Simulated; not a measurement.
# La2, r2SCAN: a self-consistent calculation at fixed positions

Program: an electronic-structure code (development build), plane waves with its own PAW datasets. The cell is a known structure type with other elements put in, then strained and with its atoms displaced. It was generated, and needn't be a real material.

## Input

Lengths are in Å, energies in eV and positions fractional. Keys for the starting density, mixing and convergence are left out.

```yaml
crystal:
  lattice:
    - [1.966612, 3.399942, 0.003674]
    - [-1.960075, 3.396168, 0.001225]
    - [0.003884, 0.004485, 6.224859]
  atoms:
    - { symbol: La, position: [0.410681, 0.318974, 0.225492] }
    - { symbol: La, position: [0.683009, 0.757491, 0.728708] }
kpoints:
  mp_grid: { grid: [5, 5, 3], shift: [0.5, 0.0, 0.0] }
magnetization:
  spin_polarized: false
scf:
  occupations: { method: fermi_dirac }
  lower_state_search: "off"
hamiltonian:
  pseudopotentials: { kind: paw }
  xc: r2scan
basis:
  ecutwfc: 500
```

## Result

- Free energy: -12529.3264 eV per cell, -6264.6632 eV per atom (its zero depends on the PAW datasets)
- Energy extrapolated to zero smearing: -12529.2718 eV per cell
- Valence electrons: 22
- k-points at the start of the run: 38
- Spin: not polarised

Electrons near each atom are the smooth valence density's integral over a sphere (radii in Å: La 1.40). The spheres may overlap, only waves up to 11 Å⁻¹ are summed, and the values aren't ionic charges.

| Atom | Electrons |
|---|---|
| La 1 | 8.18 |
| La 2 | 8.18 |

Long-wave Fourier components of the smooth valence density, as its integral over the cell times exp(-iG·r), in electrons:

| h k l | d, Å | Re | Im |
|---|---|---|---|
| 0 0 1 | 6.225 | 0.17 | 0.02 |
| 1 0 0 | 3.403 | -5.98 | 1.81 |
| 1 1 0 | 3.398 | -5.02 | 2.97 |
| 0 1 0 | 3.397 | -1.80 | 0.44 |
| 0 0 2 | 3.112 | -7.89 | -2.34 |
| 1 0 1 | 2.988 | -5.84 | 0.89 |
| 1 1 1 | 2.984 | 5.59 | -2.30 |
| 1 0 -1 | 2.983 | 5.24 | -2.46 |
| 0 1 -1 | 2.982 | 7.02 | -2.84 |
| 0 1 1 | 2.982 | -7.56 | 0.73 |
| 1 1 -1 | 2.981 | -4.78 | 3.85 |
| 1 0 2 | 2.299 | 2.98 | -0.02 |
| 1 1 2 | 2.297 | 2.82 | -0.71 |
| 0 1 -2 | 2.295 | 0.86 | -0.50 |

This state isn't known to be the ground state.
